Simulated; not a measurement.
# Li3RbGe, PBE: a self-consistent calculation at fixed positions

Program: an electronic-structure code (development build), plane waves with its own PAW datasets. The cell is a known structure type with other elements put in, then strained and with its atoms displaced. It was generated, and needn't be a real material.

## Input

Lengths are in Å, energies in eV and positions fractional. Keys for the starting density, mixing and convergence are left out.

```yaml
crystal:
  lattice:
    - [3.343396, 1.909287, 2.781289]
    - [-3.327973, 1.893266, 2.773994]
    - [-0.006163, -3.776452, 2.759829]
  atoms:
    - { symbol: Li, position: [0.48838, 0.971469, 0.550504] }
    - { symbol: Li, position: [0.484874, 0.52191, 0.965026] }
    - { symbol: Li, position: [0.945565, 0.455754, 0.503111] }
    - { symbol: Rb, position: [0.992565, 0.981733, 0.051648] }
    - { symbol: Ge, position: [0.518101, 0.57956, 0.514488] }
kpoints:
  mp_grid: { grid: [4, 4, 4], shift: [0.0, 0.0, 0.5] }
magnetization:
  spin_polarized: false
scf:
  occupations: { method: fermi_dirac }
  lower_state_search: "off"
hamiltonian:
  pseudopotentials: { kind: paw }
  xc: pbe
basis:
  ecutwfc: 420
```

## Result

- Free energy: -8175.0330 eV per cell, -1635.0066 eV per atom (its zero depends on the PAW datasets)
- Energy extrapolated to zero smearing: -8175.0295 eV per cell
- Valence electrons: 32
- k-points at the start of the run: 32
- Spin: not polarised

Electrons near each atom are the smooth valence density's integral over a sphere (radii in Å: Li 1.40, Rb 1.40, Ge 1.40). The spheres may overlap, only waves up to 11 Å⁻¹ are summed, and the values aren't ionic charges.

| Atom | Electrons |
|---|---|
| Li 1 | 3.40 |
| Li 2 | 3.03 |
| Li 3 | 2.95 |
| Rb 4 | 7.49 |
| Ge 5 | 13.25 |

Long-wave Fourier components of the smooth valence density, as its integral over the cell times exp(-iG·r), in electrons:

| h k l | d, Å | Re | Im |
|---|---|---|---|
| 1 0 0 | 4.748 | -8.26 | 2.10 |
| 0 1 0 | 4.727 | -6.64 | 6.68 |
| 0 0 1 | 4.675 | -8.37 | 0.42 |
| 1 0 1 | 3.365 | 13.0 | -5.13 |
| 1 1 0 | 3.364 | 11.7 | -6.96 |
| 0 1 1 | 3.364 | 11.3 | -6.25 |
| 1 -1 0 | 3.336 | 12.3 | 4.08 |
| 1 0 -1 | 3.299 | 12.7 | 1.75 |
| 0 1 -1 | 3.285 | 12.0 | -1.77 |
| 1 1 1 | 2.772 | 1.66 | 6.55 |
| 1 -1 -1 | 2.719 | 0.69 | -2.70 |
| 1 -1 1 | 2.712 | -0.40 | -3.87 |
| 1 1 -1 | 2.692 | -0.08 | 7.66 |
| 2 0 0 | 2.374 | 15.2 | -0.12 |

This state isn't known to be the ground state.
